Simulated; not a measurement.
# La8Ge8Mg4, a composed functional: a self-consistent calculation at fixed positions

Program: an electronic-structure code (development build), plane waves with its own PAW datasets. The cell is a slab in vacuum. It was generated, and needn't be a real material.

## Input

Lengths are in Å, energies in eV and positions fractional. Keys for the starting density, mixing and convergence are left out.

```yaml
crystal:
  lattice:
    - [7.467677, 0.0, 0.0]
    - [0.002002, 4.321915, 0.0]
    - [0.0, 0.0, 30.69902096]
  atoms:
    - { symbol: La, position: [0.701237, 0.489036, 0.31565557] }
    - { symbol: La, position: [0.661346, 0.41089, 0.56259443] }
    - { symbol: La, position: [0.178165, 0.573569, 0.36530217] }
    - { symbol: La, position: [0.176205, 0.478436, 0.59446551] }
    - { symbol: La, position: [0.337067, 0.485229, 0.46986472] }
    - { symbol: La, position: [0.269093, 0.522952, 0.72022178] }
    - { symbol: La, position: [0.841826, 0.540382, 0.44275243] }
    - { symbol: La, position: [0.809642, 0.422123, 0.667448] }
    - { symbol: Ge, position: [0.910644, 0.066961, 0.36292664] }
    - { symbol: Ge, position: [0.892599, 0.967566, 0.60341311] }
    - { symbol: Ge, position: [0.349735, 0.937593, 0.30045964] }
    - { symbol: Ge, position: [0.350335, 0.93652, 0.5469723] }
    - { symbol: Ge, position: [0.120835, 0.987443, 0.43574469] }
    - { symbol: Ge, position: [0.07683, 0.025833, 0.66394801] }
    - { symbol: Ge, position: [0.628829, 0.040475, 0.48859164] }
    - { symbol: Ge, position: [0.577971, 0.994763, 0.72311821] }
    - { symbol: Mg, position: [0.990656, 0.967153, 0.27688179] }
    - { symbol: Mg, position: [0.007266, 0.998166, 0.50585744] }
    - { symbol: Mg, position: [0.505834, 0.981916, 0.40399501] }
    - { symbol: Mg, position: [0.415468, 0.940485, 0.63810829] }
kpoints:
  mp_grid: { grid: [3, 4, 1], shift: [0.5, 0.0, 0.0] }
magnetization:
  spin_polarized: false
scf:
  occupations: { method: fermi_dirac }
  lower_state_search: "off"
hamiltonian:
  pseudopotentials: { kind: paw }
  xc: { exchange: r2scan, correlation: pbesol }
efield:
  axis: 3
  dipole_correction: true
basis:
  ecutwfc: 500
```

## Result

- Free energy: -92384.3048 eV per cell, -4619.2152 eV per atom (its zero depends on the PAW datasets)
- Energy extrapolated to zero smearing: -92384.1150 eV per cell
- Valence electrons: 240
- k-points at the start of the run: 7
- Spin: not polarised

Electrons near each atom are the smooth valence density's integral over a sphere (radii in Å: La 1.40, Ge 1.40, Mg 1.40). The spheres may overlap, only waves up to 11 Å⁻¹ are summed, and the values aren't ionic charges.

| Atom | Electrons |
|---|---|
| La 1 | 8.17 |
| La 2 | 8.29 |
| La 3 | 8.34 |
| La 4 | 8.38 |
| La 5 | 8.34 |
| La 6 | 8.19 |
| La 7 | 8.33 |
| La 8 | 8.36 |
| Ge 9 | 13.18 |
| Ge 10 | 13.35 |
| Ge 11 | 12.78 |
| Ge 12 | 13.13 |
| Ge 13 | 13.42 |
| Ge 14 | 13.41 |
| Ge 15 | 13.19 |
| Ge 16 | 12.81 |
| Mg 17 | 8.84 |
| Mg 18 | 9.11 |
| Mg 19 | 8.89 |
| Mg 20 | 8.99 |

Long-wave Fourier components of the smooth valence density, as its integral over the cell times exp(-iG·r), in electrons:

| h k l | d, Å | Re | Im |
|---|---|---|---|
| 0 0 1 | 30.699 | -159 | 6.79 |
| 0 0 2 | 15.350 | 13.6 | -3.13 |
| 0 0 3 | 10.233 | 44.6 | -4.03 |
| 0 0 4 | 7.675 | -5.45 | 5.52 |
| 1 0 0 | 7.468 | 10.4 | -10.2 |
| 1 0 1 | 7.256 | -9.58 | -4.42 |
| 1 0 -1 | 7.256 | -9.00 | 16.4 |
| 1 0 2 | 6.715 | 0.46 | 3.12 |
| 1 0 -2 | 6.715 | 1.51 | -1.16 |
| 0 0 5 | 6.140 | -27.0 | -6.27 |
| 1 0 3 | 6.032 | 17.7 | 4.19 |
| 1 0 -3 | 6.032 | 14.9 | -8.82 |
| 1 0 4 | 5.352 | -27.2 | 5.02 |
| 1 0 -4 | 5.352 | -27.8 | -6.59 |

This state isn't known to be the ground state.
